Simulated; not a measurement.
# Te12Er4, PBE: a self-consistent calculation at fixed positions

Program: an electronic-structure code (development build), plane waves with its own PAW datasets. The cell is a known structure type with other elements put in, at an estimated volume. It was generated, and needn't be a real material.

## Input

Lengths are in Å, energies in eV and positions fractional. Keys for the starting density, mixing and convergence are left out.

```yaml
crystal:
  lattice:
    - [8.322747, 0.0, 0.0]
    - [0.0, 8.879897, 0.0]
    - [0.0, 0.0, 5.602169]
  atoms:
    - { symbol: Te, position: [0.522, 0.25, 0.584] }
    - { symbol: Te, position: [0.978, 0.75, 0.084] }
    - { symbol: Te, position: [0.022, 0.25, 0.916] }
    - { symbol: Te, position: [0.478, 0.75, 0.416] }
    - { symbol: Er, position: [0.368, 0.25, 0.061] }
    - { symbol: Er, position: [0.132, 0.75, 0.561] }
    - { symbol: Er, position: [0.868, 0.25, 0.439] }
    - { symbol: Er, position: [0.632, 0.75, 0.939] }
    - { symbol: Te, position: [0.165, 0.066, 0.384] }
    - { symbol: Te, position: [0.335, 0.934, 0.884] }
    - { symbol: Te, position: [0.665, 0.434, 0.116] }
    - { symbol: Te, position: [0.835, 0.566, 0.616] }
    - { symbol: Te, position: [0.835, 0.934, 0.616] }
    - { symbol: Te, position: [0.665, 0.066, 0.116] }
    - { symbol: Te, position: [0.335, 0.566, 0.884] }
    - { symbol: Te, position: [0.165, 0.434, 0.384] }
kpoints:
  mp_grid: { grid: [2, 2, 3], shift: [0.5, 0.5, 0.5] }
magnetization:
  spin_polarized: false
scf:
  occupations: { method: fermi_dirac }
  lower_state_search: "off"
hamiltonian:
  pseudopotentials: { kind: paw }
  xc: pbe
basis:
  ecutwfc: 420
```

## Result

- Free energy: -132110.7670 eV per cell, -8256.9229 eV per atom (its zero depends on the PAW datasets)
- Energy extrapolated to zero smearing: -132109.7412 eV per cell
- Valence electrons: 280
- k-points at the start of the run: 2
- Spin: not polarised

Electrons near each atom are the smooth valence density's integral over a sphere (radii in Å: Te 1.40, Er 1.40). The spheres may overlap, only waves up to 11 Å⁻¹ are summed, and the values aren't ionic charges.

| Atom | Electrons |
|---|---|
| Te 1 | 14.09 |
| Te 2 | 14.09 |
| Te 3 | 14.09 |
| Te 4 | 14.09 |
| Er 5 | 20.23 |
| Er 6 | 20.23 |
| Er 7 | 20.23 |
| Er 8 | 20.23 |
| Te 9 | 14.13 |
| Te 10 | 14.13 |
| Te 11 | 14.13 |
| Te 12 | 14.13 |
| Te 13 | 14.13 |
| Te 14 | 14.13 |
| Te 15 | 14.13 |
| Te 16 | 14.13 |

Long-wave Fourier components of the smooth valence density, as its integral over the cell times exp(-iG·r), in electrons:

| h k l | d, Å | Re | Im |
|---|---|---|---|
| 0 1 1 | 4.738 | -28.8 | 0.00 |
| 0 1 -1 | 4.738 | 28.8 | 0.00 |
| 1 0 1 | 4.647 | -40.4 | 0.00 |
| 1 0 -1 | 4.647 | -40.4 | 0.00 |
| 0 2 0 | 4.440 | -53.9 | 0.00 |
| 2 0 0 | 4.161 | -6.09 | 0.00 |
| 1 1 1 | 4.118 | -28.4 | 0.00 |
| 1 1 -1 | 4.118 | -28.4 | 0.00 |
| 1 -1 1 | 4.118 | 28.4 | 0.00 |
| 1 -1 -1 | 4.118 | 28.4 | 0.00 |
| 2 1 0 | 3.768 | 22.4 | 0.00 |
| 2 -1 0 | 3.768 | -22.4 | 0.00 |
| 2 0 1 | 3.341 | -19.0 | 0.00 |
| 2 0 -1 | 3.341 | 19.0 | 0.00 |

This state isn't known to be the ground state.
